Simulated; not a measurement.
# Au10Cr2, a composed functional: a self-consistent calculation at fixed positions

Program: an electronic-structure code (development build), plane waves with its own PAW datasets. The cell is a known structure type with other elements put in, then strained and with its atoms displaced. It was generated, and needn't be a real material.

## Input

Lengths are in Å, energies in eV and positions fractional. Keys for the starting density, mixing and convergence are left out.

```yaml
crystal:
  lattice:
    - [2.860413, 4.001973, 0.02274]
    - [2.875708, -4.012882, -0.014468]
    - [1.355739, -0.042615, -8.625299]
  atoms:
    - { symbol: Au, position: [0.788735, 0.246077, 0.519165] }
    - { symbol: Cr, position: [0.742078, 0.793339, 0.714547] }
    - { symbol: Cr, position: [0.20039, 0.249626, 0.298918] }
    - { symbol: Au, position: [0.267655, 0.278674, 0.998364] }
    - { symbol: Au, position: [0.721052, 0.755392, 0.997184] }
    - { symbol: Au, position: [0.149486, 0.831233, 0.47416] }
    - { symbol: Au, position: [0.829464, 0.325166, 0.81647] }
    - { symbol: Au, position: [0.686223, 0.176544, 0.176605] }
    - { symbol: Au, position: [0.24794, 0.808522, 0.821521] }
    - { symbol: Au, position: [0.17262, 0.717066, 0.18631] }
    - { symbol: Au, position: [0.341417, 0.397117, 0.632667] }
    - { symbol: Au, position: [0.55688, 0.634219, 0.357457] }
kpoints:
  mp_grid: { grid: [4, 4, 2], shift: [0.0, 0.5, 0.5] }
magnetization:
  spin_polarized: false
scf:
  occupations: { method: fermi_dirac }
  lower_state_search: "off"
hamiltonian:
  pseudopotentials: { kind: paw }
  xc: { exchange: { rpbe: 0.27, slater: 0.73 }, correlation: lyp }
basis:
  ecutwfc: 420
```

## Result

- Free energy: -135269.4621 eV per cell, -11272.4552 eV per atom (its zero depends on the PAW datasets)
- Energy extrapolated to zero smearing: -135269.2242 eV per cell
- Valence electrons: 218
- k-points at the start of the run: 16
- Spin: not polarised

Electrons near each atom are the smooth valence density's integral over a sphere (radii in Å: Au 1.40, Cr 1.40). The spheres may overlap, only waves up to 11 Å⁻¹ are summed, and the values aren't ionic charges.

| Atom | Electrons |
|---|---|
| Au 1 | 17.95 |
| Cr 2 | 13.56 |
| Cr 3 | 13.84 |
| Au 4 | 17.91 |
| Au 5 | 17.96 |
| Au 6 | 18.02 |
| Au 7 | 18.00 |
| Au 8 | 17.90 |
| Au 9 | 17.95 |
| Au 10 | 18.02 |
| Au 11 | 18.02 |
| Au 12 | 18.14 |

Long-wave Fourier components of the smooth valence density, as its integral over the cell times exp(-iG·r), in electrons:

| h k l | d, Å | Re | Im |
|---|---|---|---|
| 0 0 1 | 8.627 | 0.17 | -0.69 |
| 0 1 0 | 4.633 | -11.4 | 1.94 |
| 1 0 0 | 4.622 | -2.71 | -5.90 |
| 0 1 1 | 4.325 | 3.76 | -1.05 |
| 0 0 2 | 4.314 | -4.43 | 3.51 |
| 1 0 1 | 4.295 | -10.4 | 8.46 |
| 1 -1 0 | 4.007 | -0.21 | 5.22 |
| 1 0 -1 | 3.885 | 9.57 | -2.18 |
| 0 1 -1 | 3.875 | 6.26 | 6.07 |
| 1 -1 -1 | 3.647 | 1.65 | 0.16 |
| 1 -1 1 | 3.622 | 2.28 | 0.90 |
| 0 1 2 | 3.386 | -10.8 | -5.91 |
| 1 0 2 | 3.361 | 6.07 | 5.30 |
| 1 0 -2 | 2.980 | -1.57 | -0.99 |

This state isn't known to be the ground state.
